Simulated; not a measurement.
# Nb2O2Cu, a composed functional: a self-consistent calculation at fixed positions

Program: an electronic-structure code (development build), plane waves with its own PAW datasets. The cell is a known structure type with other elements put in, at an estimated volume. It was generated, and needn't be a real material.

## Input

Lengths are in Å, energies in eV and positions fractional. Keys for the starting density, mixing and convergence are left out.

```yaml
crystal:
  lattice:
    - [2.8666768, 0.0, 0.0]
    - [-1.4333384, 2.48261706, 0.0]
    - [-1.4333384, 0.82753868, 7.89781238]
  atoms:
    - { symbol: Nb, position: [0.2137, 0.7863, 0.6411], spin: 1.0 }
    - { symbol: Nb, position: [0.7863, 0.2137, 0.3589], spin: -1.0 }
    - { symbol: O, position: [0.3762, 0.6238, 0.1286] }
    - { symbol: O, position: [0.6238, 0.3762, 0.8714] }
    - { symbol: Cu, position: [0.0, 0.0, 0.0], spin: 1.0 }
kpoints:
  mp_grid: { grid: [7, 7, 3], shift: [0, 0, 0] }
magnetization:
  spin_polarized: true
scf:
  occupations: { method: fermi_dirac, width: 0.0189 }
hamiltonian:
  pseudopotentials: { kind: paw }
  xc: { preset: r2scan0, exx: 0.159 }
basis:
  ecutwfc: 500
```

## Result

- Free energy: -16889.8849 eV per cell, -3377.9770 eV per atom (its zero depends on the PAW datasets)
- Energy extrapolated to zero smearing: -16889.8849 eV per cell
- Valence electrons: 57
- k-points at the start of the run: 44
- Spin: collinear
- Total spin moment of the cell: about 1.0 μB

Electrons near each atom are the smooth valence density's integral over a sphere (radii in Å: Nb 1.40, O 0.95, Cu 1.40). The spheres may overlap, only waves up to 11 Å⁻¹ are summed, and the values aren't ionic charges. The spin moments are the program's own, from other spheres that don't overlap.

| Atom | Electrons | Spin moment, μB |
|---|---|---|
| Nb 1 | 11.54 | 0.01 |
| Nb 2 | 11.54 | 0.01 |
| O 3 | 5.80 | 0.11 |
| O 4 | 5.80 | 0.11 |
| Cu 5 | 19.70 | 0.77 |

Long-wave Fourier components of the smooth valence density, as its integral over the cell times exp(-iG·r), in electrons:

| h k l | d, Å | Re | Im |
|---|---|---|---|
| 0 0 1 | 7.898 | 11.3 | 0.00 |
| 0 0 2 | 3.949 | 12.4 | 0.00 |
| 0 0 3 | 2.633 | 17.6 | 0.00 |
| 0 1 0 | 2.469 | 10.0 | 0.00 |
| 1 0 0 | 2.469 | 10.0 | 0.00 |
| 1 -1 -1 | 2.469 | 10.0 | 0.00 |
| 0 1 1 | 2.430 | 3.87 | 0.00 |
| 1 0 -1 | 2.430 | 3.87 | 0.00 |
| 1 -1 0 | 2.430 | 3.94 | 0.00 |
| 1 0 1 | 2.290 | 11.1 | 0.00 |
| 1 -1 -2 | 2.290 | 11.1 | 0.00 |
| 0 1 -1 | 2.290 | 11.1 | 0.00 |
| 0 1 2 | 2.199 | 25.1 | 0.00 |
| 1 0 -2 | 2.199 | 25.1 | 0.00 |

This state isn't known to be the ground state.
